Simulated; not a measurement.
# Cd4C4N8, a composed functional: a self-consistent calculation at fixed positions

Program: an electronic-structure code (development build), plane waves with its own PAW datasets. The cell is a known structure type with other elements put in, at an estimated volume. It was generated, and needn't be a real material.

## Input

Lengths are in Å, energies in eV and positions fractional. Keys for the starting density, mixing and convergence are left out.

```yaml
crystal:
  lattice:
    - [0.0, 0.0, 5.871333]
    - [4.757618, -4.757618, 2.935667]
    - [4.757618, 4.757618, -2.935667]
  atoms:
    - { symbol: Cd, position: [0.375, 0.70308, 0.20308] }
    - { symbol: Cd, position: [0.92192, 0.20308, 0.29692] }
    - { symbol: Cd, position: [0.875, 0.29692, 0.79692] }
    - { symbol: Cd, position: [0.82808, 0.79692, 0.70308] }
    - { symbol: C, position: [0.4425, 0.6825, 0.8175] }
    - { symbol: C, position: [0.875, 0.8175, 0.3175] }
    - { symbol: C, position: [0.3075, 0.3175, 0.1825] }
    - { symbol: C, position: [0.375, 0.1825, 0.6825] }
    - { symbol: "N", position: [0.2425, 0.7364, 0.8804] }
    - { symbol: "N", position: [0.0211, 0.8804, 0.2636] }
    - { symbol: "N", position: [0.0985, 0.2636, 0.1196] }
    - { symbol: "N", position: [0.6379, 0.1196, 0.7364] }
    - { symbol: "N", position: [0.5075, 0.3804, 0.2364] }
    - { symbol: "N", position: [0.7289, 0.7636, 0.3804] }
    - { symbol: "N", position: [0.6515, 0.6196, 0.7636] }
    - { symbol: "N", position: [0.1121, 0.2364, 0.6196] }
kpoints:
  mp_grid: { grid: [4, 3, 3], shift: [0.0, 0.5, 0.5] }
magnetization:
  spin_polarized: false
scf:
  occupations: { method: gaussian, width: 0.163 }
  lower_state_search: "off"
hamiltonian:
  pseudopotentials: { kind: paw }
  xc: { exchange: rpw86, correlation: pbe }
basis:
  ecutwfc: 420
```

## Result

- Free energy: -37329.4988 eV per cell, -2333.0937 eV per atom (its zero depends on the PAW datasets)
- Energy extrapolated to zero smearing: -37329.4988 eV per cell
- Valence electrons: 136
- k-points at the start of the run: 14
- Spin: not polarised

Electrons near each atom are the smooth valence density's integral over a sphere (radii in Å: Cd 1.40, C 1.06, N 1.02). The spheres may overlap, only waves up to 11 Å⁻¹ are summed, and the values aren't ionic charges.

| Atom | Electrons |
|---|---|
| Cd 1 | 18.89 |
| Cd 2 | 18.89 |
| Cd 3 | 18.89 |
| Cd 4 | 18.89 |
| C 5 | 4.60 |
| C 6 | 4.60 |
| C 7 | 4.60 |
| C 8 | 4.60 |
| N 9 | 5.15 |
| N 10 | 5.15 |
| N 11 | 5.15 |
| N 12 | 5.15 |
| N 13 | 5.15 |
| N 14 | 5.15 |
| N 15 | 5.15 |
| N 16 | 5.15 |

Long-wave Fourier components of the smooth valence density, as the integral over the cell of the density times exp(-iG·r), in electrons:

| h k l | d, Å | Re | Im |
|---|---|---|---|
| 1 0 -1 | 4.997 | 20.0 | -20.0 |
| 1 1 -1 | 4.997 | 20.0 | 20.0 |
| 1 0 0 | 4.997 | 20.0 | 20.0 |
| 1 1 0 | 4.997 | 20.0 | -20.0 |
| 0 1 1 | 4.758 | -9.79 | 0.00 |
| 0 1 -1 | 4.758 | -9.79 | 0.00 |
| 1 -1 -1 | 3.446 | -31.6 | 6.94 |
| 1 0 1 | 3.446 | -31.6 | -6.94 |
| 1 0 -2 | 3.446 | 6.94 | -31.6 |
| 1 1 -2 | 3.446 | -31.6 | -6.94 |
| 1 2 0 | 3.446 | -31.6 | 6.94 |
| 1 2 -1 | 3.446 | 6.94 | 31.6 |
| 1 -1 0 | 3.446 | 6.94 | 31.6 |
| 1 1 1 | 3.446 | 6.94 | -31.6 |

This state isn't known to be the ground state.
